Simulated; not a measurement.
# PtK2Cl6, a composed functional: a self-consistent calculation at fixed positions

Program: an electronic-structure code (development build), plane waves with its own PAW datasets. The cell is disordered. It was generated, and needn't be a real material.

## Input

Lengths are in Å, energies in eV and positions fractional. Keys for the starting density, mixing and convergence are left out.

```yaml
crystal:
  lattice:
    - [6.992548, -1.108866, -1.382208]
    - [-1.338353, 6.462941, -1.054553]
    - [-0.872325, 1.137669, 5.96571]
  atoms:
    - { symbol: Pt, position: [0.404103, 0.478979, 0.894272] }
    - { symbol: K, position: [0.798166, 0.115197, 0.977367] }
    - { symbol: K, position: [0.034621, 0.684176, 0.308797] }
    - { symbol: Cl, position: [0.306319, 0.866047, 0.891184] }
    - { symbol: Cl, position: [0.694421, 0.276244, 0.437713] }
    - { symbol: Cl, position: [0.533912, 0.745859, 0.546497] }
    - { symbol: Cl, position: [0.944899, 0.570609, 0.772774] }
    - { symbol: Cl, position: [0.046309, 0.183094, 0.556657] }
    - { symbol: Cl, position: [0.300252, 0.141737, 0.180218] }
kpoints:
  mp_grid: { grid: [3, 3, 3], shift: [0.5, 0.5, 0.0] }
magnetization:
  spin_polarized: false
scf:
  occupations: { method: fermi_dirac }
  lower_state_search: "off"
hamiltonian:
  pseudopotentials: { kind: paw }
  xc: { exchange: r2scan, correlation: pbe }
basis:
  ecutwfc: 500
```

## Result

- Free energy: -22124.9264 eV per cell, -2458.3252 eV per atom (its zero depends on the PAW datasets)
- Energy extrapolated to zero smearing: -22124.7816 eV per cell
- Valence electrons: 78
- k-points at the start of the run: 14
- Spin: not polarised

Electrons near each atom are the smooth valence density's integral over a sphere (radii in Å: Pt 1.40, K 1.40, Cl 1.28). The spheres may overlap, only waves up to 11 Å⁻¹ are summed, and the values aren't ionic charges.

| Atom | Electrons |
|---|---|
| Pt 1 | 16.38 |
| K 2 | 7.80 |
| K 3 | 7.80 |
| Cl 4 | 6.08 |
| Cl 5 | 6.04 |
| Cl 6 | 6.11 |
| Cl 7 | 6.11 |
| Cl 8 | 6.11 |
| Cl 9 | 6.09 |

Long-wave Fourier components of the smooth valence density, as the integral over the cell of the density times exp(-iG·r), in electrons:

| h k l | d, Å | Re | Im |
|---|---|---|---|
| 1 0 0 | 6.409 | -4.01 | -7.65 |
| 0 1 0 | 6.337 | -9.43 | -3.09 |
| 0 0 1 | 5.730 | 7.85 | 9.57 |
| 1 -1 0 | 5.440 | 0.33 | 3.95 |
| 1 0 -1 | 5.305 | -11.2 | -2.97 |
| 1 -1 -1 | 4.544 | 18.0 | -2.25 |
| 0 1 -1 | 4.389 | -0.24 | 7.37 |
| 0 1 1 | 4.123 | -5.31 | -11.6 |
| 1 1 0 | 3.931 | 11.2 | 4.05 |
| 1 1 -1 | 3.716 | 4.94 | 5.12 |
| 1 0 1 | 3.674 | -6.66 | -14.2 |
| 1 -1 1 | 3.534 | -6.12 | 7.79 |
| 2 -1 -1 | 3.395 | -17.3 | -2.48 |
| 2 0 -1 | 3.346 | 1.12 | 17.3 |

This state isn't known to be the ground state.
